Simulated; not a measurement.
# La4S8Cu4, PBE: a self-consistent calculation at fixed positions

Program: an electronic-structure code (development build), plane waves with its own PAW datasets. The cell is a known structure type with other elements put in, then strained and with its atoms displaced. It was generated, and needn't be a real material.

## Input

Lengths are in Å, energies in eV and positions fractional. Keys for the starting density, mixing and convergence are left out.

```yaml
crystal:
  lattice:
    - [6.830502, -0.002096, -0.003211]
    - [-0.002313, 7.544166, 0.001151]
    - [-1.0853, 0.001411, 7.071205]
  atoms:
    - { symbol: La, position: [0.818831, 0.046925, 0.197882] }
    - { symbol: La, position: [0.193188, 0.578253, 0.302317] }
    - { symbol: La, position: [0.163521, 0.943265, 0.802301] }
    - { symbol: La, position: [0.810772, 0.447417, 0.716529] }
    - { symbol: S, position: [0.425796, 0.617112, 0.71711] }
    - { symbol: S, position: [0.607462, 0.113335, 0.788166] }
    - { symbol: S, position: [0.610083, 0.388585, 0.277567] }
    - { symbol: S, position: [0.406693, 0.893818, 0.229262] }
    - { symbol: Cu, position: [0.405085, 0.155757, 0.432735] }
    - { symbol: Cu, position: [0.563752, 0.645898, 0.06765] }
    - { symbol: Cu, position: [0.601326, 0.851926, 0.568364] }
    - { symbol: Cu, position: [0.40468, 0.329651, 0.944991] }
    - { symbol: S, position: [0.086252, 0.23494, 0.486107] }
    - { symbol: S, position: [0.914129, 0.733547, 0.989177] }
    - { symbol: S, position: [0.930642, 0.775812, 0.480022] }
    - { symbol: S, position: [0.064404, 0.277189, 0.013923] }
kpoints:
  mp_grid: { grid: [3, 3, 3], shift: [0.5, 0.5, 0.5] }
magnetization:
  spin_polarized: false
scf:
  occupations: { method: fermi_dirac }
  lower_state_search: "off"
hamiltonian:
  pseudopotentials: { kind: paw }
  xc: pbe
basis:
  ecutwfc: 420
```

## Result

- Free energy: -58739.5889 eV per cell, -3671.2243 eV per atom (its zero depends on the PAW datasets)
- Energy extrapolated to zero smearing: -58739.5886 eV per cell
- Valence electrons: 168
- k-points at the start of the run: 14
- Spin: not polarised

Electrons near each atom are the smooth valence density's integral over a sphere (radii in Å: La 1.40, S 1.32, Cu 1.40). The spheres may overlap, only waves up to 11 Å⁻¹ are summed, and the values aren't ionic charges.

| Atom | Electrons |
|---|---|
| La 1 | 8.15 |
| La 2 | 8.13 |
| La 3 | 8.10 |
| La 4 | 8.12 |
| S 5 | 5.30 |
| S 6 | 5.29 |
| S 7 | 5.28 |
| S 8 | 5.34 |
| Cu 9 | 18.36 |
| Cu 10 | 18.34 |
| Cu 11 | 18.33 |
| Cu 12 | 18.27 |
| S 13 | 5.35 |
| S 14 | 5.40 |
| S 15 | 5.40 |
| S 16 | 5.38 |

Long-wave Fourier components of the smooth valence density, as its integral over the cell times exp(-iG·r), in electrons:

| h k l | d, Å | Re | Im |
|---|---|---|---|
| 0 1 0 | 7.544 | 1.91 | -0.26 |
| 0 0 1 | 7.071 | 1.50 | -2.33 |
| 1 0 0 | 6.751 | -44.7 | -0.66 |
| 1 0 -1 | 5.302 | 2.59 | -2.74 |
| 0 1 1 | 5.160 | -27.5 | -1.27 |
| 0 1 -1 | 5.158 | -26.6 | -3.01 |
| 1 -1 0 | 5.032 | 24.0 | 0.25 |
| 1 1 0 | 5.029 | -20.3 | 1.82 |
| 1 0 1 | 4.549 | -4.85 | 0.11 |
| 1 -1 -1 | 4.339 | 19.9 | 0.25 |
| 1 1 -1 | 4.337 | 23.9 | 1.81 |
| 1 -1 1 | 3.896 | 29.9 | 0.39 |
| 1 1 1 | 3.895 | 33.2 | -2.74 |
| 0 2 0 | 3.772 | -19.0 | -1.27 |

This state isn't known to be the ground state.
